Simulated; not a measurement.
# Ge2Ni2Ce2, PBE: a self-consistent calculation at fixed positions

Program: an electronic-structure code (development build), plane waves with its own PAW datasets. The cell is a known structure type with other elements put in, at an estimated volume. It was generated, and needn't be a real material.

## Input

Lengths are in Å, energies in eV and positions fractional. Keys for the starting density, mixing and convergence are left out.

```yaml
crystal:
  lattice:
    - [2.157762, 3.737351, 0.0]
    - [-2.157762, 3.737351, 0.0]
    - [0.0, 0.0, 7.678407]
  atoms:
    - { symbol: Ge, position: [0.3333, 0.3334, 0.2289] }
    - { symbol: Ge, position: [0.6666, 0.6667, 0.7289] }
    - { symbol: Ni, position: [0.3333, 0.3334, 0.77] }
    - { symbol: Ni, position: [0.6666, 0.6667, 0.27] }
    - { symbol: Ce, position: [0.0, 0.0, 0.0042] }
    - { symbol: Ce, position: [0.0, 0.0, 0.5042] }
kpoints:
  mp_grid: { grid: [5, 5, 3], shift: [0.0, 0.0, 0.0] }
magnetization:
  spin_polarized: false
scf:
  occupations: { method: fermi_dirac }
  lower_state_search: "off"
hamiltonian:
  pseudopotentials: { kind: paw }
  xc: pbe
basis:
  ecutwfc: 420
```

## Result

- Free energy: -33424.8970 eV per cell, -5570.8162 eV per atom (its zero depends on the PAW datasets)
- Energy extrapolated to zero smearing: -33424.7629 eV per cell
- Valence electrons: 88
- k-points at the start of the run: 24
- Spin: not polarised

Electrons near each atom are the smooth valence density's integral over a sphere (radii in Å: Ge 1.40, Ni 1.38, Ce 1.40). The spheres may overlap, only waves up to 11 Å⁻¹ are summed, and the values aren't ionic charges.

| Atom | Electrons |
|---|---|
| Ge 1 | 13.13 |
| Ge 2 | 13.13 |
| Ni 3 | 17.62 |
| Ni 4 | 17.62 |
| Ce 5 | 9.36 |
| Ce 6 | 9.36 |

Long-wave Fourier components of the smooth valence density, as the integral over the cell of the density times exp(-iG·r), in electrons:

| h k l | d, Å | Re | Im |
|---|---|---|---|
| 0 0 2 | 3.839 | -37.5 | 0.99 |
| 0 1 0 | 3.737 | -13.4 | 0.01 |
| 1 0 0 | 3.737 | -13.4 | -0.01 |
| 1 1 0 | 3.737 | -13.3 | 0.00 |
| 0 1 1 | 3.360 | 6.91 | -5.52 |
| 0 1 -1 | 3.360 | -6.92 | -5.51 |
| 1 0 1 | 3.360 | 6.92 | -5.51 |
| 1 0 -1 | 3.360 | -6.91 | -5.52 |
| 1 1 1 | 3.360 | -6.92 | 5.52 |
| 1 1 -1 | 3.360 | 6.92 | 5.52 |
| 0 1 2 | 2.678 | 28.4 | -1.19 |
| 0 1 -2 | 2.678 | 28.4 | 1.18 |
| 1 0 2 | 2.678 | 28.4 | -1.18 |
| 1 0 -2 | 2.678 | 28.4 | 1.19 |

This state isn't known to be the ground state. Spin polarisation was switched off, and a magnetic state may lie much lower.
